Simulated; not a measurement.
# TlBaGeF, a composed functional: a self-consistent calculation at fixed positions

Program: an electronic-structure code (development build), plane waves with its own PAW datasets. The cell is a known structure type with other elements put in, at an estimated volume. It was generated, and needn't be a real material.

## Input

Lengths are in Å, energies in eV and positions fractional. Keys for the starting density, mixing and convergence are left out.

```yaml
crystal:
  lattice:
    - [2.359049, 4.085988, 0.0]
    - [-2.359049, 4.085988, 0.0]
    - [0.0, 0.0, 5.680845]
  atoms:
    - { symbol: Tl, position: [0.6667, 0.6666, 0.5506] }
    - { symbol: Ba, position: [0.0, 0.0, 0.0] }
    - { symbol: Ge, position: [0.3333, 0.3334, 0.4463] }
    - { symbol: F, position: [0.6667, 0.6666, 0.883] }
kpoints:
  mp_grid: { grid: [5, 5, 3], shift: [0.0, 0.0, 0.5] }
magnetization:
  spin_polarized: false
scf:
  occupations: { method: cold, width: 0.0225 }
  lower_state_search: "off"
hamiltonian:
  pseudopotentials: { kind: paw }
  xc: { exchange: slater, correlation: lda }
basis:
  ecutwfc: 420
```

## Result

- Free energy: -21936.9368 eV per cell, -5484.2342 eV per atom (its zero depends on the PAW datasets)
- Energy extrapolated to zero smearing: -21936.9367 eV per cell
- Valence electrons: 44
- k-points at the start of the run: 24
- Spin: not polarised

Electrons near each atom are the smooth valence density's integral over a sphere (radii in Å: Tl 1.40, Ba 1.40, Ge 1.40, F 0.96). The spheres may overlap, only waves up to 11 Å⁻¹ are summed, and the values aren't ionic charges.

| Atom | Electrons |
|---|---|
| Tl 1 | 11.67 |
| Ba 2 | 7.30 |
| Ge 3 | 12.81 |
| F 4 | 6.78 |

Long-wave Fourier components of the smooth valence density, as its integral over the cell times exp(-iG·r), in electrons:

| h k l | d, Å | Re | Im |
|---|---|---|---|
| 0 0 1 | 5.681 | -10.1 | 3.53 |
| 0 1 0 | 4.086 | -8.01 | 3.29 |
| 1 0 0 | 4.086 | -8.00 | 3.30 |
| 1 1 0 | 4.086 | -8.00 | -3.30 |
| 0 1 1 | 3.317 | 2.08 | 4.37 |
| 0 1 -1 | 3.317 | 18.6 | 7.09 |
| 1 0 1 | 3.317 | 2.07 | 4.38 |
| 1 0 -1 | 3.317 | 18.6 | 7.09 |
| 1 1 1 | 3.317 | 18.6 | -7.09 |
| 1 1 -1 | 3.317 | 2.07 | -4.38 |
| 0 0 2 | 2.840 | 16.1 | 7.23 |
| 1 2 0 | 2.359 | 19.9 | 0.00 |
| 1 -1 0 | 2.359 | 19.9 | 0.00 |
| 2 1 0 | 2.359 | 19.9 | 0.00 |

This state isn't known to be the ground state.
